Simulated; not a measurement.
# F6CrCs, PBE with spin-orbit coupling: a self-consistent calculation at fixed positions

Program: an electronic-structure code (development build), plane waves with its own PAW datasets. The cell is a known structure type with other elements put in, at an estimated volume. It was generated, and needn't be a real material.

## Input

Lengths are in Å, energies in eV and positions fractional. Keys for the starting density, mixing and convergence are left out.

```yaml
crystal:
  lattice:
    - [3.91976051, 2.26307945, 2.70867278]
    - [-3.91976051, 2.26307945, 2.70867278]
    - [0.0, -4.52614785, 2.70867278]
  atoms:
    - { symbol: F, position: [0.1926, 0.9201, 0.2905] }
    - { symbol: F, position: [0.2905, 0.1926, 0.9201] }
    - { symbol: F, position: [0.9201, 0.2905, 0.1926] }
    - { symbol: F, position: [0.8074, 0.0799, 0.7095] }
    - { symbol: F, position: [0.7095, 0.8074, 0.0799] }
    - { symbol: F, position: [0.0799, 0.7095, 0.8074] }
    - { symbol: Cr, position: [0.0, 0.0, 0.0], spin: 3, spin_axis: [-0.44993, -0.27784, 0.84874] }
    - { symbol: Cs, position: [0.5, 0.5, 0.5] }
kpoints:
  mp_grid: { grid: [4, 4, 4], shift: [0.0, 0.0, 0.0] }
magnetization:
  noncollinear: true
  spin_orbit: true
scf:
  occupations: { method: fermi_dirac }
hamiltonian:
  pseudopotentials: { kind: paw_fr }
  xc: pbe
basis:
  ecutwfc: 420
```

## Result

- Free energy: -13906.3986 eV per cell, -1738.2998 eV per atom (its zero depends on the PAW datasets)
- Energy extrapolated to zero smearing: -13906.3068 eV per cell
- Valence electrons: 65
- k-points at the start of the run: 36
- Spin: spinor wavefunctions
- Total spin moment of the cell: about (-0.5, -0.3, 0.8) μB

Electrons near each atom are the smooth valence density's integral over a sphere (radii in Å: F 0.96, Cr 1.40, Cs 1.40). The spheres may overlap, only waves up to 11 Å⁻¹ are summed, and the values aren't ionic charges. The spin moments are the program's own, under a smooth weight round each atom that overlaps its neighbours', so an atom can show some of a neighbour's spin and they needn't add up to the total.

| Atom | Electrons | Spin moment (x, y, z), μB |
|---|---|---|
| F 1 | 6.63 | -0.03, -0.01, 0.05 |
| F 2 | 6.63 | -0.03, -0.01, 0.05 |
| F 3 | 6.63 | -0.03, -0.01, 0.05 |
| F 4 | 6.63 | -0.03, -0.01, 0.05 |
| F 5 | 6.63 | -0.03, -0.01, 0.05 |
| F 6 | 6.63 | -0.03, -0.01, 0.05 |
| Cr 7 | 14.72 | -0.45, -0.28, 0.85 |
| Cs 8 | 6.69 | 0.00, 0.00, 0.00 |

Long-wave Fourier components of the smooth valence density, as the integral over the cell of the density times exp(-iG·r), in electrons:

| h k l | d, Å | Re | Im |
|---|---|---|---|
| 0 1 0 | 5.210 | 18.3 | 0.00 |
| 1 0 0 | 5.210 | 18.3 | 0.00 |
| 0 0 1 | 5.210 | 18.3 | 0.00 |
| 0 1 -1 | 3.920 | 14.8 | 0.00 |
| 1 0 -1 | 3.920 | 14.8 | 0.00 |
| 1 -1 0 | 3.920 | 14.8 | 0.00 |
| 1 1 0 | 3.486 | 13.8 | 0.00 |
| 0 1 1 | 3.486 | 13.8 | 0.00 |
| 1 0 1 | 3.486 | 13.8 | 0.00 |
| 1 1 -1 | 3.132 | 11.6 | 0.00 |
| 1 -1 1 | 3.132 | 11.6 | 0.00 |
| 1 -1 -1 | 3.132 | 11.6 | 0.00 |
| 1 1 1 | 2.709 | -19.1 | 0.00 |
| 0 2 0 | 2.605 | -0.51 | 0.00 |

This state isn't known to be the ground state.
